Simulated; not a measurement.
# VK3O8C, PBE: a self-consistent calculation at fixed positions

Program: an electronic-structure code (development build), plane waves with its own PAW datasets. The cell is strained, with displaced atoms. It was generated, and needn't be a real material.

## Input

Lengths are in Å, energies in eV and positions fractional. Keys for the starting density, mixing and convergence are left out.

```yaml
crystal:
  lattice:
    - [4.402041, 4.4412138, -0.08374092]
    - [4.48775698, -4.52419151, -0.02965509]
    - [3.06351658, -0.00068049, -4.5279736]
  atoms:
    - { symbol: V, position: [0.41294405, 0.41504614, 0.79717175] }
    - { symbol: K, position: [0.00646243, 0.00841097, 0.71103924] }
    - { symbol: K, position: [0.77215152, 0.33379953, 0.15715413] }
    - { symbol: K, position: [0.33545649, 0.76925422, 0.15390499] }
    - { symbol: O, position: [0.30545491, 0.30625307, 0.14413739] }
    - { symbol: O, position: [0.66415765, 0.66435309, 0.72872513] }
    - { symbol: O, position: [0.66082643, 0.66509915, 0.33324427] }
    - { symbol: O, position: [0.92517023, 0.92206653, 0.30657092] }
    - { symbol: O, position: [0.44380384, 0.16447195, 0.70036837] }
    - { symbol: O, position: [0.16699202, 0.44512977, 0.70066344] }
    - { symbol: O, position: [0.64381257, 0.23212804, 0.73749228] }
    - { symbol: O, position: [0.23350936, 0.64296216, 0.7359184] }
    - { symbol: C, position: [0.75445555, 0.75765979, 0.44439844] }
kpoints:
  mp_grid: { grid: [3, 3, 4], shift: [0.5, 0.0, 0.5] }
magnetization:
  spin_polarized: false
scf:
  occupations: { method: fermi_dirac }
  lower_state_search: "off"
hamiltonian:
  pseudopotentials: { kind: paw }
  xc: pbe
basis:
  ecutwfc: 420
```

## Result

- Free energy: -12317.4076 eV per cell, -947.4929 eV per atom (its zero depends on the PAW datasets)
- Energy extrapolated to zero smearing: -12317.4076 eV per cell
- Valence electrons: 92
- k-points at the start of the run: 18
- Spin: not polarised

Electrons near each atom are the smooth valence density's integral over a sphere (radii in Å: V 1.40, K 1.40, O 0.95, C 1.06). The spheres may overlap, only waves up to 11 Å⁻¹ are summed, and the values aren't ionic charges.

| Atom | Electrons |
|---|---|
| V 1 | 15.12 |
| K 2 | 7.86 |
| K 3 | 7.90 |
| K 4 | 7.90 |
| O 5 | 5.81 |
| O 6 | 6.01 |
| O 7 | 6.00 |
| O 8 | 6.05 |
| O 9 | 5.76 |
| O 10 | 5.79 |
| O 11 | 5.76 |
| O 12 | 5.77 |
| C 13 | 6.35 |

Long-wave Fourier components of the smooth valence density, as its integral over the cell times exp(-iG·r), in electrons:

| h k l | d, Å | Re | Im |
|---|---|---|---|
| 0 1 0 | 5.723 | -12.7 | -2.66 |
| 1 0 0 | 5.598 | -12.8 | -2.92 |
| 0 1 1 | 4.666 | 6.10 | -16.5 |
| 1 0 1 | 4.659 | 6.27 | -16.7 |
| 0 0 1 | 4.488 | 0.20 | 16.0 |
| 1 -1 0 | 4.482 | 18.1 | 0.58 |
| 1 1 1 | 4.263 | -12.7 | 1.83 |
| 1 1 0 | 3.649 | 11.1 | 12.0 |
| 1 -1 1 | 3.191 | -6.93 | 4.10 |
| 1 -1 -1 | 3.152 | -6.69 | -3.93 |
| 0 2 1 | 3.112 | 7.12 | 21.0 |
| 2 0 1 | 3.067 | 6.49 | 20.2 |
| 0 1 -1 | 2.956 | -13.9 | 0.42 |
| 1 0 -1 | 2.923 | -13.8 | 0.42 |

This state isn't known to be the ground state.
